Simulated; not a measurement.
# As2O6Ca6B2, a composed functional: a self-consistent calculation at fixed positions

Program: an electronic-structure code (development build), plane waves with its own PAW datasets. The cell is a known structure type with other elements put in, at an estimated volume, with no exact symmetry. It was generated, and needn't be a real material.

## Input

Lengths are in Å, energies in eV and positions fractional. Keys for the starting density, mixing and convergence are left out.

```yaml
crystal:
  lattice:
    - [5.00046897, -0.01518272, 0.01111017]
    - [-2.5133829, 4.35180223, 0.00413473]
    - [0.02734507, 0.02753952, 12.29328906]
  atoms:
    - { symbol: As, position: [0.001943, 0.992476, 0.000337] }
    - { symbol: As, position: [0.001876, 0.983621, 0.506324] }
    - { symbol: O, position: [0.531068, 0.042226, 0.24775] }
    - { symbol: O, position: [0.483973, 0.525074, 0.749005] }
    - { symbol: O, position: [0.947931, 0.471783, 0.250733] }
    - { symbol: O, position: [0.483146, 0.955307, 0.749827] }
    - { symbol: O, position: [0.53103, 0.478983, 0.248704] }
    - { symbol: O, position: [0.061739, 0.522364, 0.749861] }
    - { symbol: Ca, position: [0.338719, 0.682497, 0.098818] }
    - { symbol: Ca, position: [0.662878, 0.338614, 0.599578] }
    - { symbol: Ca, position: [0.340375, 0.683378, 0.398467] }
    - { symbol: Ca, position: [0.667127, 0.326403, 0.899736] }
    - { symbol: B, position: [0.339142, 0.66968, 0.750344] }
    - { symbol: B, position: [0.654903, 0.324248, 0.245396] }
    - { symbol: Ca, position: [0.020274, 0.997167, 0.251494] }
    - { symbol: Ca, position: [0.991497, 0.991538, 0.746157] }
kpoints:
  mp_grid: { grid: [4, 4, 2], shift: [0.0, 0.0, 0.0] }
magnetization:
  spin_polarized: false
scf:
  occupations: { method: fermi_dirac }
  lower_state_search: "off"
hamiltonian:
  pseudopotentials: { kind: paw }
  xc: { exchange: { rpw86: 0.83, pbe: 0.17 }, correlation: pbesol }
basis:
  ecutwfc: 420
```

## Result

- Free energy: -24572.4856 eV per cell, -1535.7804 eV per atom (its zero depends on the PAW datasets)
- Energy extrapolated to zero smearing: -24572.4856 eV per cell
- Valence electrons: 132
- k-points at the start of the run: 20
- Spin: not polarised

Electrons near each atom are the smooth valence density's integral over a sphere (radii in Å: As 1.40, O 0.95, Ca 1.40, B 1.15). The spheres may overlap, only waves up to 11 Å⁻¹ are summed, and the values aren't ionic charges.

| Atom | Electrons |
|---|---|
| As 1 | 14.14 |
| As 2 | 14.16 |
| O 3 | 6.06 |
| O 4 | 6.02 |
| O 5 | 6.00 |
| O 6 | 6.04 |
| O 7 | 6.06 |
| O 8 | 6.08 |
| Ca 9 | 8.45 |
| Ca 10 | 8.45 |
| Ca 11 | 8.43 |
| Ca 12 | 8.43 |
| B 13 | 7.58 |
| B 14 | 7.50 |
| Ca 15 | 8.53 |
| Ca 16 | 8.54 |

Long-wave Fourier components of the smooth valence density, as its integral over the cell times exp(-iG·r), in electrons:

| h k l | d, Å | Re | Im |
|---|---|---|---|
| 0 0 1 | 12.293 | -0.08 | 0.54 |
| 0 0 2 | 6.147 | -18.3 | -1.72 |
| 1 -1 0 | 4.345 | 11.4 | -3.01 |
| 0 1 0 | 4.344 | 13.6 | 3.02 |
| 1 0 0 | 4.322 | 11.1 | 0.01 |
| 0 1 1 | 4.102 | 5.41 | -1.22 |
| 1 -1 1 | 4.099 | 2.75 | 2.26 |
| 0 0 3 | 4.098 | 0.73 | 1.37 |
| 1 -1 -1 | 4.095 | -4.30 | -0.32 |
| 0 1 -1 | 4.090 | -4.97 | -0.58 |
| 1 0 1 | 4.086 | -5.72 | 0.49 |
| 1 0 -1 | 4.070 | 5.28 | -0.45 |
| 0 1 2 | 3.555 | 18.0 | 0.66 |
| 1 -1 2 | 3.551 | 16.8 | -3.57 |

This state isn't known to be the ground state.
